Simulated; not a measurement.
# VF4K2, PBEsol with spin-orbit coupling: a self-consistent calculation at fixed positions

Program: an electronic-structure code (development build), plane waves with its own PAW datasets. The cell is a known structure type with other elements put in, at an estimated volume. It was generated, and needn't be a real material.

## Input

Lengths are in Å, energies in eV and positions fractional. Keys for the starting density, mixing and convergence are left out.

```yaml
crystal:
  lattice:
    - [0.0, 3.997321, 0.0]
    - [3.997321, 0.0, 0.0]
    - [1.99866, 1.99866, -6.523835]
  atoms:
    - { symbol: V, position: [0.0, 0.0, 0.0], spin: 2, spin_axis: [0.28111, 0.28111, -0.91758] }
    - { symbol: F, position: [0.151, 0.151, 0.698] }
    - { symbol: F, position: [0.849, 0.849, 0.302] }
    - { symbol: K, position: [0.352, 0.352, 0.296] }
    - { symbol: K, position: [0.648, 0.648, 0.704] }
    - { symbol: F, position: [0.0, 0.5, 0.0] }
    - { symbol: F, position: [0.5, 0.0, 0.0] }
kpoints:
  mp_grid: { grid: [5, 5, 3], shift: [0.5, 0.5, 0.0] }
magnetization:
  noncollinear: true
  spin_orbit: true
scf:
  occupations: { method: gaussian, width: 0.0501 }
hamiltonian:
  pseudopotentials: { kind: paw_fr }
  xc: pbesol
basis:
  ecutwfc: 420
```

## Result

- Free energy: -9126.3821 eV per cell, -1303.7689 eV per atom (its zero depends on the PAW datasets)
- Energy extrapolated to zero smearing: -9126.3820 eV per cell
- Valence electrons: 59
- k-points at the start of the run: 24
- Spin: spinor wavefunctions
- Total spin moment of the cell: about (0.8, 0.8, -2.8) μB

Electrons near each atom are the smooth valence density's integral over a sphere (radii in Å: V 1.40, F 0.96, K 1.40). The spheres may overlap, only waves up to 11 Å⁻¹ are summed, and the values aren't ionic charges. The spin moments are the program's own, under a smooth weight round each atom that overlaps its neighbours', so an atom can show some of a neighbour's spin and they needn't add up to the total.

| Atom | Electrons | Spin moment (x, y, z), μB |
|---|---|---|
| V 1 | 12.92 | 0.66, 0.66, -2.17 |
| F 2 | 6.71 | 0.04, 0.04, -0.15 |
| F 3 | 6.71 | 0.04, 0.04, -0.15 |
| K 4 | 7.86 | 0.00, 0.00, -0.01 |
| K 5 | 7.86 | 0.00, 0.00, -0.01 |
| F 6 | 6.76 | 0.08, 0.08, -0.27 |
| F 7 | 6.76 | 0.08, 0.08, -0.27 |

Long-wave Fourier components of the smooth valence density, as its integral over the cell times exp(-iG·r), in electrons:

| h k l | d, Å | Re | Im |
|---|---|---|---|
| 0 0 1 | 6.524 | 16.4 | 0.00 |
| 0 1 0 | 3.822 | 9.54 | 0.00 |
| 1 0 0 | 3.822 | 9.54 | 0.00 |
| 0 1 1 | 3.822 | 9.54 | 0.00 |
| 1 0 1 | 3.822 | 9.54 | 0.00 |
| 0 0 2 | 3.262 | 2.02 | 0.00 |
| 0 1 -1 | 2.943 | 7.15 | 0.00 |
| 1 0 -1 | 2.943 | 7.15 | 0.00 |
| 0 1 2 | 2.943 | 7.15 | 0.00 |
| 1 0 2 | 2.943 | 7.15 | 0.00 |
| 1 -1 0 | 2.826 | 17.7 | 0.00 |
| 1 1 1 | 2.826 | 17.7 | 0.00 |
| 1 1 0 | 2.594 | -8.27 | 0.00 |
| 1 -1 1 | 2.594 | -8.27 | 0.00 |

This state isn't known to be the ground state.
